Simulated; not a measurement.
# Mo2Se4, a composed functional: a self-consistent calculation at fixed positions

Program: an electronic-structure code (development build), plane waves with its own PAW datasets. The cell is a known structure type with other elements put in, at an estimated volume. It was generated, and needn't be a real material.

## Input

Lengths are in Å, energies in eV and positions fractional. Keys for the starting density, mixing and convergence are left out.

```yaml
crystal:
  lattice:
    - [3.279311, 0.0, 0.0]
    - [-1.639655, 2.839971, 0.0]
    - [0.0, 0.0, 12.949381]
  atoms:
    - { symbol: Mo, position: [0.33333, 0.66667, 0.25] }
    - { symbol: Mo, position: [0.66666, 0.33333, 0.75] }
    - { symbol: Se, position: [0.33333, 0.66667, 0.6211] }
    - { symbol: Se, position: [0.66666, 0.33333, 0.1211] }
    - { symbol: Se, position: [0.33333, 0.66667, 0.8789] }
    - { symbol: Se, position: [0.66667, 0.33334, 0.3789] }
kpoints:
  mp_grid: { grid: [6, 6, 2], shift: [0.0, 0.0, 0.5] }
magnetization:
  spin_polarized: false
scf:
  occupations: { method: gaussian, width: 0.0258 }
  lower_state_search: "off"
hamiltonian:
  pseudopotentials: { kind: paw }
  xc: { exchange: r2scan, correlation: pbe }
basis:
  ecutwfc: 500
```

## Result

- Free energy: -31849.1831 eV per cell, -5308.1972 eV per atom (its zero depends on the PAW datasets)
- Energy extrapolated to zero smearing: -31849.1831 eV per cell
- Valence electrons: 92
- k-points at the start of the run: 7
- Spin: not polarised

Electrons near each atom are the smooth valence density's integral over a sphere (radii in Å: Mo 1.40, Se 1.40). The spheres may overlap, only waves up to 11 Å⁻¹ are summed, and the values aren't ionic charges.

| Atom | Electrons |
|---|---|
| Mo 1 | 12.80 |
| Mo 2 | 12.80 |
| Se 3 | 15.25 |
| Se 4 | 15.25 |
| Se 5 | 15.25 |
| Se 6 | 15.25 |

Long-wave Fourier components of the smooth valence density, as its integral over the cell times exp(-iG·r), in electrons:

| h k l | d, Å | Re | Im |
|---|---|---|---|
| 0 0 2 | 6.475 | -21.3 | 0.00 |
| 0 0 4 | 3.237 | -28.8 | 0.00 |
| 1 -1 0 | 2.840 | -28.3 | 0.00 |
| 1 0 0 | 2.840 | -28.3 | 0.00 |
| 0 1 0 | 2.840 | -28.3 | 0.00 |
| 1 -1 1 | 2.774 | -12.5 | 0.00 |
| 1 -1 -1 | 2.774 | 12.5 | 0.00 |
| 1 0 1 | 2.774 | 12.5 | 0.00 |
| 1 0 -1 | 2.774 | -12.5 | 0.00 |
| 0 1 1 | 2.774 | -12.5 | 0.00 |
| 0 1 -1 | 2.774 | 12.5 | 0.00 |
| 1 0 2 | 2.601 | 5.48 | 0.00 |
| 1 0 -2 | 2.601 | 5.48 | 0.00 |
| 1 -1 2 | 2.601 | 5.48 | 0.00 |

This state isn't known to be the ground state.
